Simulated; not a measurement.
# Co4Er4Ge4, a composed functional: a self-consistent calculation at fixed positions

Program: an electronic-structure code (development build), plane waves with its own PAW datasets. The cell is a known structure type with other elements put in, at an estimated volume. It was generated, and needn't be a real material.

## Input

Lengths are in Å, energies in eV and positions fractional. Keys for the starting density, mixing and convergence are left out.

```yaml
crystal:
  lattice:
    - [6.902024, 0.0, 0.0]
    - [0.0, 4.302418, 0.0]
    - [0.0, 0.0, 7.218188]
  atoms:
    - { symbol: Co, position: [0.34547, 0.25, 0.43771] }
    - { symbol: Co, position: [0.15453, 0.75, 0.93771] }
    - { symbol: Co, position: [0.84547, 0.25, 0.06229] }
    - { symbol: Co, position: [0.65453, 0.75, 0.56229] }
    - { symbol: Er, position: [0.00745, 0.25, 0.6919] }
    - { symbol: Er, position: [0.49255, 0.75, 0.1919] }
    - { symbol: Er, position: [0.50745, 0.25, 0.8081] }
    - { symbol: Er, position: [0.99255, 0.75, 0.3081] }
    - { symbol: Ge, position: [0.20722, 0.25, 0.10653] }
    - { symbol: Ge, position: [0.29278, 0.75, 0.60653] }
    - { symbol: Ge, position: [0.70722, 0.25, 0.39347] }
    - { symbol: Ge, position: [0.79278, 0.75, 0.89347] }
kpoints:
  mp_grid: { grid: [3, 4, 3], shift: [0.5, 0.5, 0.0] }
magnetization:
  spin_polarized: false
scf:
  occupations: { method: methfessel_paxton, width: 0.0185 }
hamiltonian:
  pseudopotentials: { kind: paw }
  xc: { exchange: r2scan, correlation: pbesol }
basis:
  ecutwfc: 500
```

## Result

- Free energy: -86212.1534 eV per cell, -7184.3461 eV per atom (its zero depends on the PAW datasets)
- Energy extrapolated to zero smearing: -86212.1521 eV per cell
- Valence electrons: 212
- k-points at the start of the run: 18 (the crystal's symmetry wasn't imposed)
- Spin: not polarised

Electrons near each atom are the smooth valence density's integral over a sphere (radii in Å: Co 1.39, Er 1.40, Ge 1.40). The spheres may overlap, only waves up to 11 Å⁻¹ are summed, and the values aren't ionic charges.

| Atom | Electrons |
|---|---|
| Co 1 | 16.72 |
| Co 2 | 16.72 |
| Co 3 | 16.72 |
| Co 4 | 16.72 |
| Er 5 | 19.97 |
| Er 6 | 19.97 |
| Er 7 | 19.97 |
| Er 8 | 19.97 |
| Ge 9 | 13.23 |
| Ge 10 | 13.23 |
| Ge 11 | 13.23 |
| Ge 12 | 13.23 |

Long-wave Fourier components of the smooth valence density, as its integral over the cell times exp(-iG·r), in electrons:

| h k l | d, Å | Re | Im |
|---|---|---|---|
| 1 0 1 | 4.989 | 15.4 | 0.00 |
| 1 0 -1 | 4.989 | 15.4 | 0.00 |
| 0 1 1 | 3.696 | 13.0 | 0.00 |
| 0 1 -1 | 3.696 | -13.0 | 0.00 |
| 0 0 2 | 3.609 | 0.66 | 0.00 |
| 2 0 0 | 3.451 | 7.00 | 0.00 |
| 1 1 1 | 3.258 | 10.5 | 0.00 |
| 1 1 -1 | 3.258 | 10.5 | 0.00 |
| 1 -1 1 | 3.258 | -10.5 | 0.00 |
| 1 -1 -1 | 3.258 | -10.5 | 0.00 |
| 1 0 2 | 3.198 | -9.36 | 0.00 |
| 1 0 -2 | 3.198 | 9.36 | 0.00 |
| 2 0 1 | 3.114 | 10.9 | 0.00 |
| 2 0 -1 | 3.114 | -10.9 | 0.00 |

This state isn't known to be the ground state.
